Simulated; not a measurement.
# ReAg2Cl6, LDA: a self-consistent calculation at fixed positions

Program: an electronic-structure code (development build), plane waves with its own PAW datasets. The cell is disordered. It was generated, and needn't be a real material.

## Input

Lengths are in Å, energies in eV and positions fractional. Keys for the starting density, mixing and convergence are left out.

```yaml
crystal:
  lattice:
    - [4.046835, 0.208177, 4.111193]
    - [0.291587, 7.561072, -0.036233]
    - [-1.792455, -0.064528, 5.382696]
  atoms:
    - { symbol: Re, position: [0.643762, 0.884578, 0.217317] }
    - { symbol: Ag, position: [0.107379, 0.263131, 0.183759] }
    - { symbol: Ag, position: [0.085466, 0.601542, 0.73315] }
    - { symbol: Cl, position: [0.424704, 0.90369, 0.819219] }
    - { symbol: Cl, position: [0.288084, 0.631138, 0.139735] }
    - { symbol: Cl, position: [0.248076, 0.166011, 0.615092] }
    - { symbol: Cl, position: [0.564021, 0.40211, 0.302516] }
    - { symbol: Cl, position: [0.720776, 0.19107, 0.856561] }
    - { symbol: Cl, position: [0.017885, 0.920384, 0.457775] }
kpoints:
  mp_grid: { grid: [4, 3, 4], shift: [0.0, 0.5, 0.0] }
magnetization:
  spin_polarized: false
scf:
  occupations: { method: cold, width: 0.0149 }
  lower_state_search: "off"
hamiltonian:
  pseudopotentials: { kind: paw }
  xc: lda
basis:
  ecutwfc: 420
```

## Result

- Free energy: -31777.7609 eV per cell, -3530.8623 eV per atom (its zero depends on the PAW datasets)
- Energy extrapolated to zero smearing: -31777.7609 eV per cell
- Valence electrons: 95
- k-points at the start of the run: 26
- Spin: not polarised

Electrons near each atom are the smooth valence density's integral over a sphere (radii in Å: Re 1.40, Ag 1.40, Cl 1.28). The spheres may overlap, only waves up to 11 Å⁻¹ are summed, and the values aren't ionic charges.

| Atom | Electrons |
|---|---|
| Re 1 | 12.79 |
| Ag 2 | 17.70 |
| Ag 3 | 17.70 |
| Cl 4 | 6.02 |
| Cl 5 | 6.04 |
| Cl 6 | 6.05 |
| Cl 7 | 6.02 |
| Cl 8 | 6.00 |
| Cl 9 | 6.01 |

Long-wave Fourier components of the smooth valence density, as its integral over the cell times exp(-iG·r), in electrons:

| h k l | d, Å | Re | Im |
|---|---|---|---|
| 0 1 0 | 7.539 | 1.04 | -1.94 |
| 1 0 0 | 5.127 | 12.5 | -15.6 |
| 0 0 1 | 5.046 | 5.28 | -8.07 |
| 1 0 1 | 4.878 | 2.45 | 9.84 |
| 1 1 0 | 4.409 | -15.6 | 6.03 |
| 0 1 -1 | 4.319 | 9.79 | 3.69 |
| 1 1 1 | 4.128 | -19.4 | -1.09 |
| 1 -1 0 | 4.088 | -7.37 | 17.5 |
| 0 1 1 | 4.078 | -12.9 | -9.94 |
| 1 -1 1 | 4.063 | 12.6 | -13.2 |
| 0 2 0 | 3.769 | -9.23 | -0.90 |
| 1 2 0 | 3.162 | -22.8 | -10.2 |
| 0 2 -1 | 3.114 | -32.2 | -11.0 |
| 1 2 1 | 3.008 | 15.6 | 15.4 |

This state isn't known to be the ground state.
